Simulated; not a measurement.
# Sr4H, r2SCAN: a self-consistent calculation at fixed positions

Program: an electronic-structure code (development build), plane waves with its own PAW datasets. The system is an isolated atom, molecule or cluster in a periodic box.

## Input

Lengths are in Å, energies in eV and positions fractional. Keys for the starting density, mixing and convergence are left out.

```yaml
crystal:
  lattice:
    - [13.82642, 0.0, 0.0]
    - [0.0, 13.593199, 0.0]
    - [0.0, 0.0, 14.068251]
  atoms:
    - { symbol: Sr, position: [0.470608763, 0.355058565, 0.656930922] }
    - { symbol: Sr, position: [0.349069511, 0.644941435, 0.533245574] }
    - { symbol: Sr, position: [0.650930489, 0.522316334, 0.458072475] }
    - { symbol: Sr, position: [0.371116431, 0.384290618, 0.343069078] }
    - { symbol: H, position: [0.457817502, 0.475451453, 0.492794817] }
kpoints:
  mp_grid: { grid: [1, 1, 1], shift: [0.0, 0.0, 0.0] }
magnetization:
  spin_polarized: false
scf:
  occupations: { method: methfessel_paxton, width: 0.0224 }
  lower_state_search: "off"
hamiltonian:
  pseudopotentials: { kind: paw }
  xc: r2scan
total_charge: -1
basis:
  ecutwfc: 500
```

## Result

- Free energy: -14233.3253 eV per cell, -2846.6651 eV per atom (its zero depends on the PAW datasets)
- Energy extrapolated to zero smearing: -14233.3253 eV per cell
- Valence electrons: 42
- k-points at the start of the run: 1
- Spin: not polarised

Electrons near each atom are the smooth valence density's integral over a sphere (radii in Å: Sr 1.40, H 0.66). The spheres may overlap, only waves up to 11 Å⁻¹ are summed, and the values aren't ionic charges.

| Atom | Electrons |
|---|---|
| Sr 1 | 7.88 |
| Sr 2 | 7.88 |
| Sr 3 | 7.88 |
| Sr 4 | 7.88 |
| H 5 | 0.60 |

Long-wave Fourier components of the smooth valence density, as its integral over the cell times exp(-iG·r), in electrons:

| h k l | d, Å | Re | Im |
|---|---|---|---|
| 0 0 1 | 14.068 | -30.2 | -0.56 |
| 1 0 0 | 13.826 | -28.2 | -8.94 |
| 0 1 0 | 13.593 | -29.3 | -5.16 |
| 1 0 1 | 9.861 | 18.9 | 3.02 |
| 1 0 -1 | 9.861 | 20.2 | 6.74 |
| 0 1 1 | 9.775 | 21.6 | 1.47 |
| 0 1 -1 | 9.775 | 22.0 | -2.95 |
| 1 1 0 | 9.693 | 18.5 | 9.75 |
| 1 -1 0 | 9.693 | 20.4 | -2.94 |
| 1 1 1 | 7.982 | -16.6 | 1.31 |
| 1 1 -1 | 7.982 | -14.2 | -6.05 |
| 1 -1 1 | 7.982 | -10.6 | -3.26 |
| 1 -1 -1 | 7.982 | -14.6 | 4.37 |
| 0 0 2 | 7.034 | 9.11 | 0.87 |

This state isn't known to be the ground state.
